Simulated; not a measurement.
# Se2K3NaO8F, r2SCAN: a self-consistent calculation at fixed positions

Program: an electronic-structure code (development build), plane waves with its own PAW datasets. The cell is a crystal's, with a point defect. It was generated, and needn't be a real material.

## Input

Lengths are in Å, energies in eV and positions fractional. Keys for the starting density, mixing and convergence are left out.

```yaml
crystal:
  lattice:
    - [5.932128, -0.006818, 0.033213]
    - [-2.971968, 5.060871, -0.010457]
    - [0.042469, 0.009079, 7.505217]
  atoms:
    - { symbol: Se, position: [0.332477, 0.656202, 0.26962] }
    - { symbol: Se, position: [0.650638, 0.32505, 0.699231] }
    - { symbol: K, position: [0.356175, 0.683096, 0.821471] }
    - { symbol: K, position: [0.662336, 0.339073, 0.174182] }
    - { symbol: K, position: [0.97674, 0.983739, 0.506859] }
    - { symbol: Na, position: [0.985223, 0.011162, 0.99943] }
    - { symbol: O, position: [0.314402, 0.65634, 0.467196] }
    - { symbol: O, position: [0.649148, 0.334115, 0.503009] }
    - { symbol: O, position: [0.182572, 0.362769, 0.191913] }
    - { symbol: O, position: [0.6424, 0.800854, 0.198044] }
    - { symbol: O, position: [0.171528, 0.802614, 0.203437] }
    - { symbol: O, position: [0.365202, 0.183131, 0.796124] }
    - { symbol: O, position: [0.812797, 0.614021, 0.791064] }
    - { symbol: O, position: [0.825523, 0.212437, 0.797505] }
    - { symbol: F, position: [0.481511, 0.430782, 0.519725] }
kpoints:
  mp_grid: { grid: [4, 4, 3], shift: [0.0, 0.0, 0.5] }
magnetization:
  spin_polarized: false
scf:
  occupations: { method: fermi_dirac, width: 0.0571 }
  lower_state_search: "off"
hamiltonian:
  pseudopotentials: { kind: paw }
  xc: r2scan
basis:
  ecutwfc: 500
```

## Result

- Free energy: -22420.1827 eV per cell, -1494.6788 eV per atom (its zero depends on the PAW datasets)
- Energy extrapolated to zero smearing: -22420.1452 eV per cell
- Valence electrons: 123
- k-points at the start of the run: 26
- Spin: not polarised

Electrons near each atom are the smooth valence density's integral over a sphere (radii in Å: Se 1.40, K 1.40, Na 1.40, O 0.95, F 0.96). The spheres may overlap, only waves up to 11 Å⁻¹ are summed, and the values aren't ionic charges.

| Atom | Electrons |
|---|---|
| Se 1 | 19.23 |
| Se 2 | 19.50 |
| K 3 | 7.83 |
| K 4 | 7.84 |
| K 5 | 7.83 |
| Na 6 | 8.31 |
| O 7 | 6.09 |
| O 8 | 6.35 |
| O 9 | 5.90 |
| O 10 | 5.80 |
| O 11 | 5.81 |
| O 12 | 5.85 |
| O 13 | 5.87 |
| O 14 | 5.80 |
| F 15 | 7.02 |

Long-wave Fourier components of the smooth valence density, as its integral over the cell times exp(-iG·r), in electrons:

| h k l | d, Å | Re | Im |
|---|---|---|---|
| 0 0 1 | 7.505 | -6.42 | -0.14 |
| 1 -1 0 | 5.122 | -1.38 | -1.80 |
| 1 0 0 | 5.112 | -16.9 | 0.26 |
| 0 1 0 | 5.057 | -17.5 | -3.41 |
| 1 -1 1 | 4.247 | 24.2 | 5.50 |
| 1 0 1 | 4.246 | -9.91 | -2.48 |
| 1 -1 -1 | 4.214 | -23.1 | 5.37 |
| 1 0 -1 | 4.203 | 35.0 | 1.18 |
| 0 1 1 | 4.199 | 35.6 | 5.06 |
| 0 1 -1 | 4.189 | -12.2 | 1.67 |
| 0 0 2 | 3.752 | -24.7 | -5.55 |
| 1 0 2 | 3.041 | 24.5 | 3.96 |
| 1 -1 2 | 3.039 | 11.7 | -3.40 |
| 0 1 2 | 3.017 | 4.04 | -1.63 |

This state isn't known to be the ground state.
